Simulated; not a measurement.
# Eu2As2Mn2F2, PBE +U: a self-consistent calculation at fixed positions

Program: an electronic-structure code (development build), plane waves with its own PAW datasets. The cell matches entry 1548553 of the Crystallography Open Database, at 0.960 times its volume per atom.

## Input

Lengths are in Å, energies in eV and positions fractional. Keys for the starting density, mixing and convergence are left out.

```yaml
crystal:
  lattice:
    - [4.06704974, 0.0, 0.0]
    - [0.0, 4.06704974, 0.0]
    - [0.0, 0.0, 8.96209995]
  atoms:
    - { symbol: Eu, position: [0.5, 0.0, 0.34531], spin: 7.0 }
    - { symbol: Eu, position: [0.0, 0.5, 0.65469], spin: -7.0 }
    - { symbol: As, position: [0.0, 0.5, 0.1684] }
    - { symbol: As, position: [0.5, 0.0, 0.8316] }
    - { symbol: Mn, position: [0.0, 0.0, 0.0], spin: 4.5 }
    - { symbol: Mn, position: [0.5, 0.5, 0.0], spin: -4.5 }
    - { symbol: F, position: [0.5, 0.5, 0.5] }
    - { symbol: F, position: [0.0, 0.0, 0.5] }
kpoints:
  mp_grid: { grid: [5, 5, 2], shift: [0.5, 0.5, 0.0] }
magnetization:
  spin_polarized: true
scf:
  occupations: { method: fermi_dirac }
hamiltonian:
  pseudopotentials: { kind: paw }
  xc: pbe
  hubbard:
    projectors: all-electron-ortho-atomic
    sites: [{ species: Eu, l: f, u_eff: 3.92 }]
basis:
  ecutwfc: 420
```

## Result

- Free energy: -36668.4864 eV per cell, -4583.5608 eV per atom (its zero depends on the PAW datasets)
- Energy extrapolated to zero smearing: -36668.4737 eV per cell
- Valence electrons: 108
- k-points at the start of the run: 18
- Spin: collinear
- Total spin moment of the cell: about 0.0 μB

Electrons near each atom are the smooth valence density's integral over a sphere (radii in Å: Eu 1.40, As 1.40, Mn 1.40, F 0.96). The spheres may overlap, only waves up to 11 Å⁻¹ are summed, and the values aren't ionic charges. The spin moments are the program's own, from other spheres that don't overlap.

| Atom | Electrons | Spin moment, μB |
|---|---|---|
| Eu 1 | 14.86 | 6.70 |
| Eu 2 | 14.86 | -6.70 |
| As 3 | 14.29 | -0.01 |
| As 4 | 14.29 | 0.01 |
| Mn 5 | 14.35 | 3.42 |
| Mn 6 | 14.35 | -3.42 |
| F 7 | 6.73 | 0.00 |
| F 8 | 6.73 | 0.00 |

Long-wave Fourier components of the smooth valence density, as its integral over the cell times exp(-iG·r), in electrons:

| h k l | d, Å | Re | Im |
|---|---|---|---|
| 0 0 1 | 8.962 | 11.3 | 0.00 |
| 0 0 2 | 4.481 | 15.4 | 0.00 |
| 0 1 1 | 3.704 | 0.00 | 0.95 |
| 0 1 -1 | 3.704 | 0.00 | -0.95 |
| 1 0 1 | 3.704 | 0.00 | -0.95 |
| 1 0 -1 | 3.704 | 0.00 | 0.95 |
| 0 1 2 | 3.012 | 0.00 | 35.6 |
| 0 1 -2 | 3.012 | 0.00 | -35.6 |
| 1 0 2 | 3.012 | 0.00 | -35.6 |
| 1 0 -2 | 3.012 | 0.00 | 35.6 |
| 0 0 3 | 2.987 | 8.68 | 0.00 |
| 1 1 0 | 2.876 | -7.64 | 0.00 |
| 1 -1 0 | 2.876 | -7.64 | 0.00 |
| 1 1 1 | 2.738 | 9.98 | 0.00 |

This state isn't known to be the ground state.
